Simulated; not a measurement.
# SmIn4Rh2, a composed functional: a self-consistent calculation at fixed positions

Program: an electronic-structure code (development build), plane waves with its own PAW datasets. The cell is a crystal's, with a point defect. It was generated, and needn't be a real material.

## Input

Lengths are in Å, energies in eV and positions fractional. Keys for the starting density, mixing and convergence are left out.

```yaml
crystal:
  lattice:
    - [4.363904, -0.001395, -0.014897]
    - [2.183559, -5.03381, -0.012136]
    - [0.026805, -0.007323, -7.512501]
  atoms:
    - { symbol: Sm, position: [0.944795, 0.119725, 0.247114] }
    - { symbol: In, position: [0.37223, 0.272175, 0.929678] }
    - { symbol: In, position: [0.641079, 0.750873, 0.436216] }
    - { symbol: In, position: [0.665564, 0.695408, 0.058239] }
    - { symbol: In, position: [0.364216, 0.278629, 0.554888] }
    - { symbol: Rh, position: [0.755516, 0.451407, 0.747265] }
    - { symbol: Rh, position: [0.235196, 0.600547, 0.248893] }
kpoints:
  mp_grid: { grid: [5, 4, 3], shift: [0.5, 0.0, 0.0] }
magnetization:
  spin_polarized: false
scf:
  occupations: { method: cold, width: 0.2474 }
  lower_state_search: "off"
hamiltonian:
  pseudopotentials: { kind: paw }
  xc:
    exchange: { pbe: { weight: 1.0, kappa: 1.158, mu: 0.2475 } }
    correlation: pbe
basis:
  ecutwfc: 420
```

## Result

- Free energy: -43645.5704 eV per cell, -6235.0815 eV per atom (its zero depends on the PAW datasets)
- Energy extrapolated to zero smearing: -43645.4773 eV per cell
- Valence electrons: 102
- k-points at the start of the run: 31
- Spin: not polarised

Electrons near each atom are the smooth valence density's integral over a sphere (radii in Å: Sm 1.40, In 1.40, Rh 1.40). The spheres may overlap, only waves up to 11 Å⁻¹ are summed, and the values aren't ionic charges.

| Atom | Electrons |
|---|---|
| Sm 1 | 13.83 |
| In 2 | 11.56 |
| In 3 | 11.64 |
| In 4 | 11.68 |
| In 5 | 11.59 |
| Rh 6 | 16.23 |
| Rh 7 | 16.48 |

Long-wave Fourier components of the smooth valence density, as its integral over the cell times exp(-iG·r), in electrons:

| h k l | d, Å | Re | Im |
|---|---|---|---|
| 0 0 1 | 7.512 | -0.19 | -13.9 |
| 0 1 0 | 5.033 | -22.9 | -4.62 |
| 0 1 1 | 4.185 | 16.0 | -10.3 |
| 0 1 -1 | 4.178 | -20.7 | 10.0 |
| 1 1 0 | 4.005 | -4.50 | -4.06 |
| 1 0 0 | 4.003 | -11.2 | 5.29 |
| 0 0 2 | 3.756 | -10.2 | 0.70 |
| 1 1 1 | 3.545 | 9.98 | -12.8 |
| 1 0 1 | 3.541 | -9.75 | -9.75 |
| 1 0 -1 | 3.524 | 11.8 | 11.9 |
| 1 1 -1 | 3.523 | -7.14 | 10.3 |
| 0 1 2 | 3.013 | 9.12 | 4.84 |
| 0 1 -2 | 3.007 | 8.82 | 0.77 |
| 1 1 2 | 2.749 | -29.8 | 2.94 |

This state isn't known to be the ground state.
